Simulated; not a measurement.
# Ba2O6MnW, PBEsol: a self-consistent calculation at fixed positions

Program: an electronic-structure code (development build), plane waves with its own PAW datasets. The cell is strained, with displaced atoms. It was generated, and needn't be a real material.

## Input

Lengths are in Å, energies in eV and positions fractional. Keys for the starting density, mixing and convergence are left out.

```yaml
crystal:
  lattice:
    - [-0.008654, 4.039225, 4.127302]
    - [4.051267, -0.030846, 4.149494]
    - [3.878741, 3.888891, 0.141681]
  atoms:
    - { symbol: Ba, position: [0.239179, 0.245925, 0.234064] }
    - { symbol: Ba, position: [0.749677, 0.738702, 0.749836] }
    - { symbol: O, position: [0.742654, 0.250918, 0.245248] }
    - { symbol: O, position: [0.242937, 0.750565, 0.252316] }
    - { symbol: O, position: [0.228411, 0.783526, 0.736786] }
    - { symbol: O, position: [0.750722, 0.236629, 0.756325] }
    - { symbol: O, position: [0.257354, 0.270014, 0.729273] }
    - { symbol: O, position: [0.748546, 0.736657, 0.259362] }
    - { symbol: Mn, position: [0.007403, 0.008321, 0.982521] }
    - { symbol: W, position: [0.49099, 0.498727, 0.501479] }
kpoints:
  mp_grid: { grid: [4, 4, 4], shift: [0.5, 0.0, 0.0] }
magnetization:
  spin_polarized: false
scf:
  occupations: { method: fermi_dirac, width: 0.0601 }
  lower_state_search: "off"
hamiltonian:
  pseudopotentials: { kind: paw }
  xc: pbesol
basis:
  ecutwfc: 420
```

## Result

- Free energy: -29223.8909 eV per cell, -2922.3891 eV per atom (its zero depends on the PAW datasets)
- Energy extrapolated to zero smearing: -29223.8482 eV per cell
- Valence electrons: 85
- k-points at the start of the run: 32
- Spin: not polarised

Electrons near each atom are the smooth valence density's integral over a sphere (radii in Å: Ba 1.40, O 0.95, Mn 1.40, W 1.40). The spheres may overlap, only waves up to 11 Å⁻¹ are summed, and the values aren't ionic charges.

| Atom | Electrons |
|---|---|
| Ba 1 | 7.45 |
| Ba 2 | 7.44 |
| O 3 | 5.68 |
| O 4 | 5.69 |
| O 5 | 5.69 |
| O 6 | 5.68 |
| O 7 | 5.74 |
| O 8 | 5.66 |
| Mn 9 | 15.24 |
| W 10 | 13.06 |

Long-wave Fourier components of the smooth valence density, as the integral over the cell of the density times exp(-iG·r), in electrons:

| h k l | d, Å | Re | Im |
|---|---|---|---|
| 0 1 0 | 4.711 | 2.46 | -0.80 |
| 1 0 0 | 4.676 | 3.19 | -1.05 |
| 1 1 1 | 4.658 | 1.48 | -0.47 |
| 0 0 1 | 4.445 | 1.79 | 1.38 |
| 1 1 0 | 4.064 | 20.9 | -0.63 |
| 1 0 1 | 3.975 | 20.7 | 2.04 |
| 0 1 1 | 3.964 | 20.9 | 0.46 |
| 1 2 1 | 2.899 | 14.7 | 2.65 |
| 2 1 1 | 2.887 | 14.3 | 2.35 |
| 1 -1 0 | 2.874 | 14.7 | -1.21 |
| 0 1 -1 | 2.798 | 13.8 | -2.99 |
| 1 0 -1 | 2.780 | 13.7 | -0.64 |
| 1 1 2 | 2.744 | 13.3 | 1.94 |
| 2 2 1 | 2.479 | 5.56 | -1.51 |

This state isn't known to be the ground state. Spin polarisation was switched off, and a magnetic state may lie much lower.
